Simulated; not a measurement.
# O6Rb2Na4B2, PBE: a self-consistent calculation at fixed positions

Program: an electronic-structure code (development build), plane waves with its own PAW datasets. The cell is strained, with displaced atoms. It was generated, and needn't be a real material.

## Input

Lengths are in Å, energies in eV and positions fractional. Keys for the starting density, mixing and convergence are left out.

```yaml
crystal:
  lattice:
    - [6.089529, -0.023501, -0.038953]
    - [-0.021765, 5.724027, 0.036951]
    - [-0.035244, 0.036099, 5.492938]
  atoms:
    - { symbol: O, position: [0.267801, 0.957962, 0.668293] }
    - { symbol: O, position: [0.252278, 0.535503, 0.636629] }
    - { symbol: O, position: [0.742592, 0.046633, 0.352964] }
    - { symbol: O, position: [0.7474, 0.444381, 0.343465] }
    - { symbol: Rb, position: [0.759428, 0.771119, 0.882073] }
    - { symbol: Rb, position: [0.243775, 0.271251, 0.105839] }
    - { symbol: O, position: [0.25939, 0.732623, 0.030932] }
    - { symbol: O, position: [0.735148, 0.237268, 0.991117] }
    - { symbol: Na, position: [0.494385, 0.756562, 0.341351] }
    - { symbol: Na, position: [0.01789, 0.74718, 0.367169] }
    - { symbol: Na, position: [0.97, 0.242576, 0.635545] }
    - { symbol: Na, position: [0.520159, 0.237624, 0.645297] }
    - { symbol: B, position: [0.233088, 0.741965, 0.785212] }
    - { symbol: B, position: [0.754101, 0.254401, 0.217194] }
kpoints:
  mp_grid: { grid: [3, 3, 4], shift: [0.5, 0.5, 0.5] }
magnetization:
  spin_polarized: false
scf:
  occupations: { method: fermi_dirac }
  lower_state_search: "off"
hamiltonian:
  pseudopotentials: { kind: paw }
  xc: pbe
basis:
  ecutwfc: 420
```

## Result

- Free energy: -16207.8490 eV per cell, -1157.7035 eV per atom (its zero depends on the PAW datasets)
- Energy extrapolated to zero smearing: -16207.8490 eV per cell
- Valence electrons: 96
- k-points at the start of the run: 18
- Spin: not polarised

Electrons near each atom are the smooth valence density's integral over a sphere (radii in Å: O 0.95, Rb 1.40, Na 1.40, B 1.15). The spheres may overlap, only waves up to 11 Å⁻¹ are summed, and the values aren't ionic charges.

| Atom | Electrons |
|---|---|
| O 1 | 5.82 |
| O 2 | 5.78 |
| O 3 | 5.85 |
| O 4 | 5.93 |
| Rb 5 | 7.50 |
| Rb 6 | 7.50 |
| O 7 | 5.87 |
| O 8 | 5.98 |
| Na 9 | 8.49 |
| Na 10 | 8.44 |
| Na 11 | 8.45 |
| Na 12 | 8.51 |
| B 13 | 5.12 |
| B 14 | 6.34 |

Long-wave Fourier components of the smooth valence density, as its integral over the cell times exp(-iG·r), in electrons:

| h k l | d, Å | Re | Im |
|---|---|---|---|
| 1 0 0 | 6.089 | -1.12 | 1.36 |
| 0 1 0 | 5.723 | 0.90 | -0.88 |
| 0 0 1 | 5.492 | -10.3 | -0.74 |
| 1 -1 0 | 4.186 | -13.5 | 2.53 |
| 1 1 0 | 4.155 | 10.8 | 3.29 |
| 1 0 -1 | 4.104 | -10.5 | -1.48 |
| 1 0 1 | 4.053 | 8.42 | -0.75 |
| 0 1 1 | 3.989 | 8.90 | 2.75 |
| 0 1 -1 | 3.938 | -9.59 | -1.74 |
| 1 -1 -1 | 3.359 | 1.18 | 0.42 |
| 1 1 1 | 3.315 | -2.54 | -0.41 |
| 1 1 -1 | 3.312 | -0.29 | 1.17 |
| 1 -1 1 | 3.300 | 4.33 | 1.49 |
| 2 0 0 | 3.045 | -12.7 | -0.01 |

This state isn't known to be the ground state.
